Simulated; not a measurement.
# F4Bi2Si, r2SCAN: a self-consistent calculation at fixed positions

Program: an electronic-structure code (development build), plane waves with its own PAW datasets. The cell is a known structure type with other elements put in, at an estimated volume. It was generated, and needn't be a real material.

## Input

Lengths are in Å, energies in eV and positions fractional. Keys for the starting density, mixing and convergence are left out.

```yaml
crystal:
  lattice:
    - [3.604744, 0.0, 0.0]
    - [-1.802372, 3.121801, 0.0]
    - [-1.802372, 1.0406, 11.005141]
  atoms:
    - { symbol: F, position: [0.289, 0.711, 0.867] }
    - { symbol: F, position: [0.711, 0.289, 0.133] }
    - { symbol: Bi, position: [0.425, 0.575, 0.275] }
    - { symbol: Bi, position: [0.575, 0.425, 0.725] }
    - { symbol: Si, position: [0.0, 0.0, 0.0] }
    - { symbol: F, position: [0.136, 0.864, 0.408] }
    - { symbol: F, position: [0.864, 0.136, 0.592] }
kpoints:
  mp_grid: { grid: [6, 6, 2], shift: [0.0, 0.0, 0.0] }
magnetization:
  spin_polarized: false
scf:
  occupations: { method: fermi_dirac, width: 0.1046 }
  lower_state_search: "off"
hamiltonian:
  pseudopotentials: { kind: paw }
  xc: r2scan
basis:
  ecutwfc: 500
```

## Result

- Free energy: -28695.1510 eV per cell, -4099.3073 eV per atom (its zero depends on the PAW datasets)
- Energy extrapolated to zero smearing: -28695.0851 eV per cell
- Valence electrons: 62
- k-points at the start of the run: 26
- Spin: not polarised

Electrons near each atom are the smooth valence density's integral over a sphere (radii in Å: F 0.96, Bi 1.40, Si 1.40). The spheres may overlap, only waves up to 11 Å⁻¹ are summed, and the values aren't ionic charges.

| Atom | Electrons |
|---|---|
| F 1 | 6.67 |
| F 2 | 6.67 |
| Bi 3 | 12.52 |
| Bi 4 | 12.52 |
| Si 5 | 2.60 |
| F 6 | 6.65 |
| F 7 | 6.65 |

Long-wave Fourier components of the smooth valence density, as its integral over the cell times exp(-iG·r), in electrons:

| h k l | d, Å | Re | Im |
|---|---|---|---|
| 0 0 1 | 11.005 | -3.20 | 0.00 |
| 0 0 2 | 5.503 | -16.0 | 0.00 |
| 0 0 3 | 3.668 | 2.25 | 0.00 |
| 0 1 0 | 3.108 | -8.57 | 0.00 |
| 1 0 0 | 3.108 | -8.57 | 0.00 |
| 1 -1 -1 | 3.108 | -8.57 | 0.00 |
| 0 1 1 | 3.067 | -0.92 | 0.00 |
| 1 0 -1 | 3.067 | -0.92 | 0.00 |
| 1 -1 0 | 3.067 | -0.92 | 0.00 |
| 0 1 -1 | 2.920 | -8.30 | 0.00 |
| 1 0 1 | 2.920 | -8.30 | 0.00 |
| 1 -1 -2 | 2.920 | -8.30 | 0.00 |
| 0 1 2 | 2.822 | -3.35 | 0.00 |
| 1 0 -2 | 2.822 | -3.35 | 0.00 |

This state isn't known to be the ground state.
